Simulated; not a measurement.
# InS4SrNa2, r2SCAN: a self-consistent calculation at fixed positions

Program: an electronic-structure code (development build), plane waves with its own PAW datasets. The cell is a known structure type with other elements put in, at an estimated volume. It was generated, and needn't be a real material.

## Input

Lengths are in Å, energies in eV and positions fractional. Keys for the starting density, mixing and convergence are left out.

```yaml
crystal:
  lattice:
    - [-3.504933, 3.504933, 4.152666]
    - [3.504933, -3.504933, 4.152666]
    - [3.504933, 3.504933, -4.152666]
  atoms:
    - { symbol: In, position: [0.5, 0.5, 0.0] }
    - { symbol: S, position: [0.14205, 0.53335, 0.0] }
    - { symbol: S, position: [0.46665, 0.46665, 0.6087] }
    - { symbol: S, position: [0.53335, 0.14205, 0.0] }
    - { symbol: S, position: [0.85795, 0.85795, 0.3913] }
    - { symbol: Sr, position: [0.0, 0.0, 0.0] }
    - { symbol: Na, position: [0.75, 0.25, 0.5] }
    - { symbol: Na, position: [0.25, 0.75, 0.5] }
kpoints:
  mp_grid: { grid: [4, 4, 4], shift: [0.5, 0.5, 0.5] }
magnetization:
  spin_polarized: false
scf:
  occupations: { method: gaussian, width: 0.0196 }
  lower_state_search: "off"
hamiltonian:
  pseudopotentials: { kind: paw }
  xc: r2scan
basis:
  ecutwfc: 500
```

## Result

- Free energy: -15776.5390 eV per cell, -1972.0674 eV per atom (its zero depends on the PAW datasets)
- Energy extrapolated to zero smearing: -15776.5374 eV per cell
- Valence electrons: 65
- k-points at the start of the run: 11
- Spin: not polarised

Electrons near each atom are the smooth valence density's integral over a sphere (radii in Å: In 1.40, S 1.32, Sr 1.40, Na 1.40). The spheres may overlap, only waves up to 11 Å⁻¹ are summed, and the values aren't ionic charges.

| Atom | Electrons |
|---|---|
| In 1 | 11.76 |
| S 2 | 5.35 |
| S 3 | 5.35 |
| S 4 | 5.35 |
| S 5 | 5.35 |
| Sr 6 | 7.88 |
| Na 7 | 8.41 |
| Na 8 | 8.41 |

Long-wave Fourier components of the smooth valence density, as its integral over the cell times exp(-iG·r), in electrons:

| h k l | d, Å | Re | Im |
|---|---|---|---|
| 0 1 -1 | 5.357 | -6.63 | 0.00 |
| 1 0 0 | 5.357 | -6.63 | 0.00 |
| 0 1 0 | 5.357 | -6.63 | 0.00 |
| 1 0 -1 | 5.357 | -6.63 | 0.00 |
| 0 0 1 | 4.957 | 3.70 | 0.00 |
| 1 -1 0 | 4.957 | 3.70 | 0.00 |
| 1 1 -1 | 4.153 | -6.69 | 0.00 |
| 1 -1 1 | 3.505 | 17.4 | 0.00 |
| 1 -1 -1 | 3.505 | 17.4 | 0.00 |
| 0 2 -1 | 3.183 | 25.9 | -9.37 |
| 1 1 0 | 3.183 | 25.9 | 9.37 |
| 1 1 -2 | 3.183 | 25.9 | 9.37 |
| 2 0 -1 | 3.183 | 25.9 | -9.37 |
| 1 -2 1 | 2.933 | -1.46 | -5.23 |

This state isn't known to be the ground state.
